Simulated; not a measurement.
# Bi2Fe2O6, a composed functional: a self-consistent calculation at fixed positions

Program: an electronic-structure code (development build), plane waves with its own PAW datasets. The cell is strained, with displaced atoms. It was generated, and needn't be a real material.

## Input

Lengths are in Å, energies in eV and positions fractional. Keys for the starting density, mixing and convergence are left out.

```yaml
crystal:
  lattice:
    - [2.845067, 4.88813, -0.003342]
    - [-2.826013, 4.877129, 0.002526]
    - [-2.837232, 1.621648, 4.720167]
  atoms:
    - { symbol: Bi, position: [0.002843, 0.027605, 0.959513] }
    - { symbol: Bi, position: [0.507951, 0.987801, 0.503559] }
    - { symbol: Fe, position: [0.24181, 0.545081, 0.663982] }
    - { symbol: Fe, position: [0.709758, 0.557375, 0.169561] }
    - { symbol: O, position: [0.363864, 0.697771, 0.84289] }
    - { symbol: O, position: [0.942544, 0.5521, 0.858004] }
    - { symbol: O, position: [0.546392, 0.058608, 0.87664] }
    - { symbol: O, position: [0.449528, 0.647495, 0.383322] }
    - { symbol: O, position: [0.02453, 0.556044, 0.348532] }
    - { symbol: O, position: [0.914004, 0.053636, 0.347098] }
kpoints:
  mp_grid: { grid: [4, 5, 4], shift: [0.5, 0.5, 0.5] }
magnetization:
  spin_polarized: false
scf:
  occupations: { method: fermi_dirac }
  lower_state_search: "off"
hamiltonian:
  pseudopotentials: { kind: paw }
  xc: { exchange: { rpbe: 0.81, slater: 0.19 }, correlation: pbe }
basis:
  ecutwfc: 420
```

## Result

- Free energy: -36982.5738 eV per cell, -3698.2574 eV per atom (its zero depends on the PAW datasets)
- Energy extrapolated to zero smearing: -36982.3915 eV per cell
- Valence electrons: 98
- k-points at the start of the run: 40
- Spin: not polarised

Electrons near each atom are the smooth valence density's integral over a sphere (radii in Å: Bi 1.40, Fe 1.40, O 0.95). The spheres may overlap, only waves up to 11 Å⁻¹ are summed, and the values aren't ionic charges.

| Atom | Electrons |
|---|---|
| Bi 1 | 12.52 |
| Bi 2 | 12.57 |
| Fe 3 | 16.00 |
| Fe 4 | 15.71 |
| O 5 | 5.62 |
| O 6 | 5.57 |
| O 7 | 5.58 |
| O 8 | 5.59 |
| O 9 | 5.53 |
| O 10 | 5.55 |

Long-wave Fourier components of the smooth valence density, as its integral over the cell times exp(-iG·r), in electrons:

| h k l | d, Å | Re | Im |
|---|---|---|---|
| 0 0 1 | 4.717 | -0.81 | 2.78 |
| 1 0 0 | 4.638 | -1.46 | -0.39 |
| 0 1 1 | 4.629 | 1.98 | 0.06 |
| 1 1 0 | 4.616 | 1.74 | -0.93 |
| 1 0 -1 | 4.039 | -9.74 | 13.5 |
| 0 1 0 | 4.023 | -9.45 | 16.0 |
| 1 1 1 | 4.018 | -10.7 | -13.2 |
| 0 1 2 | 2.870 | 25.1 | 11.9 |
| 1 0 1 | 2.868 | 29.4 | 9.28 |
| 1 1 -1 | 2.865 | 24.9 | -10.7 |
| 1 -1 -1 | 2.836 | 25.8 | 0.28 |
| 2 1 0 | 2.828 | 26.5 | -2.40 |
| 1 2 1 | 2.818 | 28.2 | -0.12 |
| 1 0 -2 | 2.454 | -1.88 | -5.46 |

This state isn't known to be the ground state.
